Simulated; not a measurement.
# CoF4, a composed functional: a self-consistent calculation at fixed positions

Program: an electronic-structure code (development build), plane waves with its own PAW datasets. The cell is a known structure type with other elements put in, at an estimated volume. It was generated, and needn't be a real material.

## Input

Lengths are in Å, energies in eV and positions fractional. Keys for the starting density, mixing and convergence are left out.

```yaml
crystal:
  lattice:
    - [0.0, 3.916304, 0.0]
    - [3.916304, 0.0, 0.0]
    - [1.958152, 1.958152, -3.897094]
  atoms:
    - { symbol: Co, position: [0.0, 0.0, 0.0], spin: 3.0 }
    - { symbol: F, position: [0.5, 0.0, 0.0] }
    - { symbol: F, position: [0.0, 0.5, 0.0] }
    - { symbol: F, position: [0.2277, 0.2277, 0.5446] }
    - { symbol: F, position: [0.7723, 0.7723, 0.4554] }
kpoints:
  mp_grid: { grid: [5, 5, 5], shift: [0, 0, 0] }
magnetization:
  spin_polarized: true
scf:
  occupations: { method: gaussian, width: 0.0101 }
hamiltonian:
  pseudopotentials: { kind: paw }
  xc: { exchange: pbesol, correlation: pbesol, exx: { coeff: 0.076 } }
basis:
  ecutwfc: 420
```

## Result

- Free energy: -8295.6410 eV per cell, -1659.1282 eV per atom (its zero depends on the PAW datasets)
- Energy extrapolated to zero smearing: -8295.6410 eV per cell
- Valence electrons: 45
- k-points at the start of the run: 18
- Spin: collinear
- Total spin moment of the cell: about 3.0 μB

Electrons near each atom are the smooth valence density's integral over a sphere (radii in Å: Co 1.39, F 0.96). The spheres may overlap, only waves up to 11 Å⁻¹ are summed, and the values aren't ionic charges. The spin moments are the program's own, from other spheres that don't overlap.

| Atom | Electrons | Spin moment, μB |
|---|---|---|
| Co 1 | 17.41 | 2.24 |
| F 2 | 6.66 | 0.04 |
| F 3 | 6.66 | 0.04 |
| F 4 | 6.58 | 0.21 |
| F 5 | 6.58 | 0.21 |

Long-wave Fourier components of the smooth valence density, as its integral over the cell times exp(-iG·r), in electrons:

| h k l | d, Å | Re | Im |
|---|---|---|---|
| 0 0 1 | 3.897 | 14.1 | 0.00 |
| 0 1 0 | 3.499 | 14.6 | 0.00 |
| 1 0 0 | 3.499 | 14.6 | 0.00 |
| 0 1 1 | 3.499 | 14.6 | 0.00 |
| 1 0 1 | 3.499 | 14.6 | 0.00 |
| 1 1 1 | 2.769 | 11.6 | 0.00 |
| 1 -1 0 | 2.769 | 11.6 | 0.00 |
| 1 1 0 | 2.257 | -7.01 | 0.00 |
| 1 1 2 | 2.257 | -7.01 | 0.00 |
| 1 -1 1 | 2.257 | -7.01 | 0.00 |
| 1 -1 -1 | 2.257 | -7.01 | 0.00 |
| 0 1 2 | 2.165 | 6.49 | 0.00 |
| 0 1 -1 | 2.165 | 6.49 | 0.00 |
| 1 0 2 | 2.165 | 6.49 | 0.00 |

This state isn't known to be the ground state.
